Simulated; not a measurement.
# Ta6Sb2, r2SCAN with spin-orbit coupling: a self-consistent calculation at fixed positions

Program: an electronic-structure code (development build), plane waves with its own PAW datasets. The cell matches entry 1538657 of the Crystallography Open Database, at 1.044 times its volume per atom.

## Input

Lengths are in Å, energies in eV and positions fractional. Keys for the starting density, mixing and convergence are left out.

```yaml
crystal:
  lattice:
    - [5.341654, 0.0, 0.0]
    - [0.0, 5.341654, 0.0]
    - [0.0, 0.0, 5.341654]
  atoms:
    - { symbol: Ta, position: [0.25, 0.0, 0.5] }
    - { symbol: Ta, position: [0.5, 0.75, 0.0] }
    - { symbol: Ta, position: [0.75, 0.0, 0.5] }
    - { symbol: Ta, position: [0.5, 0.25, 0.0] }
    - { symbol: Ta, position: [0.0, 0.5, 0.75] }
    - { symbol: Ta, position: [0.0, 0.5, 0.25] }
    - { symbol: Sb, position: [0.0, 0.0, 0.0] }
    - { symbol: Sb, position: [0.5, 0.5, 0.5] }
kpoints:
  mp_grid: { grid: [4, 4, 4], shift: [0.0, 0.0, 0.0] }
magnetization:
  noncollinear: true
  spin_orbit: true
scf:
  occupations: { method: fermi_dirac }
hamiltonian:
  pseudopotentials: { kind: paw_fr }
  xc: r2scan
basis:
  ecutwfc: 500
```

## Result

- Free energy: -72500.4779 eV per cell, -9062.5597 eV per atom (its zero depends on the PAW datasets)
- Energy extrapolated to zero smearing: -72500.4349 eV per cell
- Valence electrons: 108
- k-points at the start of the run: 10
- Spin: spinor wavefunctions, with every site's spin moment under 0.01 μB

Electrons near each atom are the smooth valence density's integral over a sphere (radii in Å: Ta 1.40, Sb 1.40). The spheres may overlap, only waves up to 11 Å⁻¹ are summed, and the values aren't ionic charges.

| Atom | Electrons |
|---|---|
| Ta 1 | 11.25 |
| Ta 2 | 11.25 |
| Ta 3 | 11.25 |
| Ta 4 | 11.25 |
| Ta 5 | 11.25 |
| Ta 6 | 11.25 |
| Sb 7 | 13.35 |
| Sb 8 | 13.35 |

Long-wave Fourier components of the smooth valence density, as its integral over the cell times exp(-iG·r), in electrons:

| h k l | d, Å | Re | Im |
|---|---|---|---|
| 0 1 1 | 3.777 | 4.23 | 0.00 |
| 0 1 -1 | 3.777 | 4.23 | 0.00 |
| 1 0 1 | 3.777 | 4.23 | 0.00 |
| 1 0 -1 | 3.777 | 4.23 | 0.00 |
| 1 1 0 | 3.777 | 4.23 | 0.00 |
| 1 -1 0 | 3.777 | 4.23 | 0.00 |
| 0 0 2 | 2.671 | 27.5 | 0.00 |
| 0 2 0 | 2.671 | 27.5 | 0.00 |
| 2 0 0 | 2.671 | 27.5 | 0.00 |
| 0 1 2 | 2.389 | 18.8 | 0.00 |
| 0 1 -2 | 2.389 | 18.8 | 0.00 |
| 0 2 1 | 2.389 | -18.8 | 0.00 |
| 0 2 -1 | 2.389 | -18.8 | 0.00 |
| 1 0 2 | 2.389 | -18.8 | 0.00 |

This state isn't known to be the ground state.
